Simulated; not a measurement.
# Tl2Sb6NaSc, r2SCAN: a self-consistent calculation at fixed positions

Program: an electronic-structure code (development build), plane waves with its own PAW datasets. The cell is a known structure type with other elements put in, at an estimated volume. It was generated, and needn't be a real material.

## Input

Lengths are in Å, energies in eV and positions fractional. Keys for the starting density, mixing and convergence are left out.

```yaml
crystal:
  lattice:
    - [0.0, 5.102912, 5.102912]
    - [5.102912, 0.0, 5.102912]
    - [5.102912, 5.102912, 0.0]
  atoms:
    - { symbol: Tl, position: [0.25, 0.25, 0.25] }
    - { symbol: Tl, position: [0.75, 0.75, 0.75] }
    - { symbol: Sb, position: [0.765, 0.235, 0.235] }
    - { symbol: Sb, position: [0.235, 0.765, 0.235] }
    - { symbol: Sb, position: [0.235, 0.765, 0.765] }
    - { symbol: Sb, position: [0.765, 0.235, 0.765] }
    - { symbol: Sb, position: [0.235, 0.235, 0.765] }
    - { symbol: Sb, position: [0.765, 0.765, 0.235] }
    - { symbol: Na, position: [0.5, 0.5, 0.5] }
    - { symbol: Sc, position: [0.0, 0.0, 0.0] }
kpoints:
  mp_grid: { grid: [3, 3, 3], shift: [0.0, 0.0, 0.0] }
magnetization:
  spin_polarized: false
scf:
  occupations: { method: fermi_dirac }
  lower_state_search: "off"
hamiltonian:
  pseudopotentials: { kind: paw }
  xc: r2scan
basis:
  ecutwfc: 500
```

## Result

- Free energy: -65534.1802 eV per cell, -6553.4180 eV per atom (its zero depends on the PAW datasets)
- Energy extrapolated to zero smearing: -65534.0847 eV per cell
- Valence electrons: 136
- k-points at the start of the run: 4
- Spin: not polarised

Electrons near each atom are the smooth valence density's integral over a sphere (radii in Å: Tl 1.40, Sb 1.40, Na 1.40, Sc 1.40). The spheres may overlap, only waves up to 11 Å⁻¹ are summed, and the values aren't ionic charges.

| Atom | Electrons |
|---|---|
| Tl 1 | 11.18 |
| Tl 2 | 11.18 |
| Sb 3 | 13.16 |
| Sb 4 | 13.16 |
| Sb 5 | 13.16 |
| Sb 6 | 13.16 |
| Sb 7 | 13.16 |
| Sb 8 | 13.16 |
| Na 9 | 8.80 |
| Sc 10 | 11.13 |

Long-wave Fourier components of the smooth valence density, as its integral over the cell times exp(-iG·r), in electrons:

| h k l | d, Å | Re | Im |
|---|---|---|---|
| 0 0 1 | 5.892 | 8.50 | 0.00 |
| 0 1 0 | 5.892 | 8.50 | 0.00 |
| 1 0 0 | 5.892 | 8.50 | 0.00 |
| 1 1 1 | 5.892 | 8.50 | 0.00 |
| 0 1 1 | 5.103 | 21.4 | 0.00 |
| 1 0 1 | 5.103 | 21.4 | 0.00 |
| 1 1 0 | 5.103 | 21.4 | 0.00 |
| 0 1 -1 | 3.608 | 11.5 | 0.00 |
| 1 0 -1 | 3.608 | 11.5 | 0.00 |
| 1 1 2 | 3.608 | 11.5 | 0.00 |
| 1 2 1 | 3.608 | 11.5 | 0.00 |
| 1 -1 0 | 3.608 | 11.5 | 0.00 |
| 2 1 1 | 3.608 | 11.5 | 0.00 |
| 0 1 2 | 3.077 | -1.70 | 0.00 |

This state isn't known to be the ground state.
